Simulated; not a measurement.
# Sr2O3Co, PBE: a self-consistent calculation at fixed positions

Program: an electronic-structure code (development build), plane waves with its own PAW datasets. The cell is disordered. It was generated, and needn't be a real material.

## Input

Lengths are in Å, energies in eV and positions fractional. Keys for the starting density, mixing and convergence are left out.

```yaml
crystal:
  lattice:
    - [4.355126, 0.594376, -1.074418]
    - [-0.066098, 5.83774, 0.429592]
    - [-0.013359, -0.209602, 5.823051]
  atoms:
    - { symbol: Sr, position: [0.785469, 0.670791, 0.892647] }
    - { symbol: Sr, position: [0.466151, 0.36566, 0.345015] }
    - { symbol: O, position: [0.816984, 0.157473, 0.95959] }
    - { symbol: O, position: [0.514821, 0.86542, 0.291177] }
    - { symbol: Co, position: [0.043401, 0.952848, 0.418386] }
    - { symbol: O, position: [0.36798, 0.056672, 0.962791] }
kpoints:
  mp_grid: { grid: [4, 3, 3], shift: [0.0, 0.5, 0.0] }
magnetization:
  spin_polarized: false
scf:
  occupations: { method: fermi_dirac }
  lower_state_search: "off"
hamiltonian:
  pseudopotentials: { kind: paw }
  xc: pbe
basis:
  ecutwfc: 420
```

## Result

- Free energy: -13909.1128 eV per cell, -2318.1855 eV per atom (its zero depends on the PAW datasets)
- Energy extrapolated to zero smearing: -13908.9443 eV per cell
- Valence electrons: 55
- k-points at the start of the run: 19
- Spin: not polarised

Electrons near each atom are the smooth valence density's integral over a sphere (radii in Å: Sr 1.40, O 0.95, Co 1.39). The spheres may overlap, only waves up to 11 Å⁻¹ are summed, and the values aren't ionic charges.

| Atom | Electrons |
|---|---|
| Sr 1 | 7.91 |
| Sr 2 | 7.93 |
| O 3 | 5.29 |
| O 4 | 5.34 |
| Co 5 | 15.87 |
| O 6 | 5.24 |

Long-wave Fourier components of the smooth valence density, as its integral over the cell times exp(-iG·r), in electrons:

| h k l | d, Å | Re | Im |
|---|---|---|---|
| 0 1 0 | 5.811 | 18.4 | 3.02 |
| 0 0 1 | 5.638 | -2.37 | -11.8 |
| 1 0 0 | 4.359 | 2.53 | 2.47 |
| 0 1 1 | 4.184 | -5.14 | -10.4 |
| 1 0 -1 | 3.959 | -1.16 | 5.70 |
| 0 1 -1 | 3.921 | -5.43 | 2.49 |
| 1 1 0 | 3.698 | 7.96 | -1.24 |
| 1 1 -1 | 3.366 | -17.5 | 3.67 |
| 1 -1 0 | 3.308 | 11.9 | -10.0 |
| 1 -1 -1 | 3.185 | -12.0 | 8.54 |
| 1 0 1 | 3.095 | -12.5 | 10.6 |
| 0 2 0 | 2.905 | 7.96 | 5.09 |
| 1 1 1 | 2.875 | -12.5 | -11.2 |
| 0 0 2 | 2.819 | 9.34 | 24.7 |

This state isn't known to be the ground state.
